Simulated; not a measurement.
# NiSnF6, r2SCAN +U: a self-consistent calculation at fixed positions

Program: an electronic-structure code (development build), plane waves with its own PAW datasets. The cell is strained, with displaced atoms. It was generated, and needn't be a real material.

## Input

Lengths are in Å, energies in eV and positions fractional. Keys for the starting density, mixing and convergence are left out.

```yaml
crystal:
  lattice:
    - [2.614782, 4.502018, -0.002231]
    - [-2.571698, 4.477143, -0.001058]
    - [-2.587103, 1.482395, 4.65091]
  atoms:
    - { symbol: Ni, position: [0.498192, 0.020708, 0.492354] }
    - { symbol: Sn, position: [0.964727, 0.026675, 0.986314] }
    - { symbol: F, position: [0.406005, 0.576439, 0.20209] }
    - { symbol: F, position: [0.012476, 0.173016, 0.261419] }
    - { symbol: F, position: [0.793341, 0.800343, 0.228344] }
    - { symbol: F, position: [0.587326, 0.424676, 0.781791] }
    - { symbol: F, position: [0.994452, 0.77898, 0.763844] }
    - { symbol: F, position: [0.178579, 0.23057, 0.72841] }
kpoints:
  mp_grid: { grid: [4, 5, 4], shift: [0.0, 0.0, 0.0] }
magnetization:
  spin_polarized: true
scf:
  occupations: { method: fermi_dirac }
hamiltonian:
  pseudopotentials: { kind: paw }
  xc: r2scan
  hubbard: { projectors: atomic, sites: [{ species: Ni, l: d, u_eff: 4.55 }] }
basis:
  ecutwfc: 500
```

## Result

- Free energy: -16741.8384 eV per cell, -2092.7298 eV per atom (its zero depends on the PAW datasets)
- Energy extrapolated to zero smearing: -16741.8384 eV per cell
- Valence electrons: 74
- k-points at the start of the run: 42
- Spin: collinear
- Total spin moment of the cell: about 2.0 μB

Electrons near each atom are the smooth valence density's integral over a sphere (radii in Å: Ni 1.38, Sn 1.40, F 0.96). The spheres may overlap, only waves up to 11 Å⁻¹ are summed, and the values aren't ionic charges. The spin moments are the program's own, from other spheres that don't overlap.

| Atom | Electrons | Spin moment, μB |
|---|---|---|
| Ni 1 | 16.32 | 1.87 |
| Sn 2 | 13.09 | 0.00 |
| F 3 | 6.71 | 0.01 |
| F 4 | 6.71 | 0.01 |
| F 5 | 6.78 | 0.01 |
| F 6 | 6.84 | 0.01 |
| F 7 | 6.69 | 0.01 |
| F 8 | 6.72 | 0.01 |

Eigenvalues of the Hubbard occupation matrices (spin up; spin down):

- Ni 1 3d: 1.00 1.00 1.00 1.00 1.00; 0.06 0.07 1.00 1.00 1.00

Long-wave Fourier components of the smooth valence density, as the integral over the cell of the density times exp(-iG·r), in electrons:

| h k l | d, Å | Re | Im |
|---|---|---|---|
| 0 0 1 | 4.651 | -1.64 | 0.28 |
| 1 0 0 | 4.290 | 1.23 | 1.89 |
| 1 1 0 | 4.275 | 0.52 | 3.08 |
| 0 1 1 | 4.259 | -1.73 | 0.22 |
| 1 0 -1 | 3.789 | 16.9 | 1.20 |
| 1 1 1 | 3.774 | 22.6 | 0.79 |
| 0 1 0 | 3.765 | 19.2 | -3.04 |
| 1 0 1 | 2.758 | 21.3 | 4.72 |
| 1 1 -1 | 2.755 | 25.9 | 0.50 |
| 0 1 2 | 2.751 | 24.8 | 0.25 |
| 2 1 0 | 2.603 | 5.29 | -0.12 |
| 1 -1 -1 | 2.593 | 4.05 | 4.40 |
| 1 2 1 | 2.582 | 7.89 | -3.98 |
| 1 0 -2 | 2.374 | -8.49 | -0.08 |

This state isn't known to be the ground state.
